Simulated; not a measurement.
# Ba4Sb4Zn2, a composed functional: a self-consistent calculation at fixed positions

Program: an electronic-structure code (development build), plane waves with its own PAW datasets. The cell matches entry 4315626 of the Crystallography Open Database, at 1.024 times its volume per atom.

## Input

Lengths are in Å, energies in eV and positions fractional. Keys for the starting density, mixing and convergence are left out.

```yaml
crystal:
  lattice:
    - [-7.12357427, 3.62499354, 3.50795584]
    - [7.12357427, -3.62499354, 3.50795584]
    - [7.12357427, 3.62499354, -3.50795584]
  atoms:
    - { symbol: Ba, position: [0.29777, 0.36271, 0.66048] }
    - { symbol: Ba, position: [0.70223, 0.63729, 0.33952] }
    - { symbol: Ba, position: [0.20223, 0.86271, 0.06494] }
    - { symbol: Ba, position: [0.79777, 0.13729, 0.93506] }
    - { symbol: Sb, position: [0.29336, 0.11101, 0.40437] }
    - { symbol: Sb, position: [0.70664, 0.88899, 0.59563] }
    - { symbol: Sb, position: [0.20664, 0.61101, 0.81765] }
    - { symbol: Sb, position: [0.79336, 0.38899, 0.18235] }
    - { symbol: Zn, position: [0.25, 0.75, 0.5] }
    - { symbol: Zn, position: [0.75, 0.25, 0.5] }
kpoints:
  mp_grid: { grid: [4, 3, 3], shift: [0.0, 0.5, 0.0] }
magnetization:
  spin_polarized: false
scf:
  occupations: { method: fermi_dirac }
  lower_state_search: "off"
hamiltonian:
  pseudopotentials: { kind: paw }
  xc: { exchange: pbe, correlation: lda }
basis:
  ecutwfc: 420
```

## Result

- Free energy: -56939.2324 eV per cell, -5693.9232 eV per atom (its zero depends on the PAW datasets)
- Energy extrapolated to zero smearing: -56939.2257 eV per cell
- Valence electrons: 124
- k-points at the start of the run: 19
- Spin: not polarised

Electrons near each atom are the smooth valence density's integral over a sphere (radii in Å: Ba 1.40, Sb 1.40, Zn 1.40). The spheres may overlap, only waves up to 11 Å⁻¹ are summed, and the values aren't ionic charges.

| Atom | Electrons |
|---|---|
| Ba 1 | 7.36 |
| Ba 2 | 7.36 |
| Ba 3 | 7.36 |
| Ba 4 | 7.36 |
| Sb 5 | 13.23 |
| Sb 6 | 13.23 |
| Sb 7 | 13.23 |
| Sb 8 | 13.23 |
| Zn 9 | 11.20 |
| Zn 10 | 11.20 |

Long-wave Fourier components of the smooth valence density, as its integral over the cell times exp(-iG·r), in electrons:

| h k l | d, Å | Re | Im |
|---|---|---|---|
| 1 -1 -1 | 7.124 | 26.9 | 0.00 |
| 0 0 1 | 6.462 | -27.1 | 0.00 |
| 1 -1 0 | 6.462 | -27.0 | 0.00 |
| 0 1 1 | 4.115 | -22.3 | 0.00 |
| 1 0 -2 | 4.115 | -22.3 | 0.00 |
| 1 -2 0 | 4.115 | 22.3 | 0.00 |
| 2 -1 -1 | 4.115 | 22.3 | 0.00 |
| 1 -1 -2 | 3.973 | -18.3 | 0.00 |
| 2 -2 -1 | 3.973 | -18.3 | 0.00 |
| 1 -1 1 | 3.625 | -32.2 | 0.00 |
| 2 -2 -2 | 3.562 | -37.2 | 0.00 |
| 1 1 -1 | 3.508 | 40.0 | 0.00 |
| 0 0 2 | 3.231 | 13.8 | 0.00 |
| 2 -2 0 | 3.231 | 13.8 | 0.00 |

This state isn't known to be the ground state.
